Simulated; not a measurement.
# Ta2C, HSE06 with spin-orbit coupling: a self-consistent calculation at fixed positions

Program: an electronic-structure code (development build), plane waves with its own PAW datasets. The cell is strained, with displaced atoms. It was generated, and needn't be a real material.

## Input

Lengths are in Å, energies in eV and positions fractional. Keys for the starting density, mixing and convergence are left out.

```yaml
crystal:
  lattice:
    - [3.042573, -0.027358, -0.027463]
    - [-1.544979, 2.75496, 0.06019]
    - [-0.043737, 0.085435, 4.937482]
  atoms:
    - { symbol: Ta, position: [0.301814, 0.647238, 0.256736] }
    - { symbol: Ta, position: [0.671499, 0.340629, 0.752666] }
    - { symbol: C, position: [0.992311, 0.982908, 0.993728] }
kpoints:
  mp_grid: { grid: [4, 4, 2], shift: [0, 0, 0] }
magnetization:
  noncollinear: true
  spin_orbit: true
scf:
  occupations: { method: fermi_dirac }
hamiltonian:
  pseudopotentials: { kind: paw_fr }
  xc: hse06
basis:
  ecutwfc: 420
```

## Result

The hybrid ran on the mesh above. Its free energy and density were then corrected to a 7×7×4 mesh, by adding the change that a PBE run showed between the two meshes.

- Free energy: -20128.6600 eV per cell, -6709.5533 eV per atom (its zero depends on the PAW datasets)
- Valence electrons: 30
- k-points at the start of the run: 20
- Spin: spinor wavefunctions, with every site's spin moment under 0.01 μB

Electrons near each atom are the smooth valence density's integral over a sphere (radii in Å: Ta 1.40, C 1.06). The spheres may overlap, only waves up to 11 Å⁻¹ are summed, and the values aren't ionic charges.

| Atom | Electrons |
|---|---|
| Ta 1 | 11.38 |
| Ta 2 | 11.47 |
| C 3 | 4.20 |

Long-wave Fourier components of the smooth valence density, as its integral over the cell times exp(-iG·r), in electrons:

| h k l | d, Å | Re | Im |
|---|---|---|---|
| 0 0 1 | 4.935 | 2.98 | 0.14 |
| 0 1 0 | 2.740 | -4.50 | -0.03 |
| 1 -1 0 | 2.679 | -3.84 | -0.41 |
| 1 0 0 | 2.640 | -2.32 | -0.26 |
| 0 0 2 | 2.467 | -7.99 | 0.74 |
| 0 1 1 | 2.431 | 9.87 | 0.34 |
| 1 -1 -1 | 2.387 | -6.14 | -0.78 |
| 0 1 -1 | 2.361 | -5.77 | -0.38 |
| 1 0 1 | 2.329 | -6.52 | -0.30 |
| 1 0 -1 | 2.327 | 9.93 | 0.95 |
| 1 -1 1 | 2.324 | 9.34 | 0.08 |
| 0 1 2 | 1.865 | 4.37 | 0.13 |
| 1 -1 -2 | 1.845 | 3.99 | 0.16 |
| 1 0 2 | 1.804 | 3.10 | 0.17 |

This state isn't known to be the ground state.
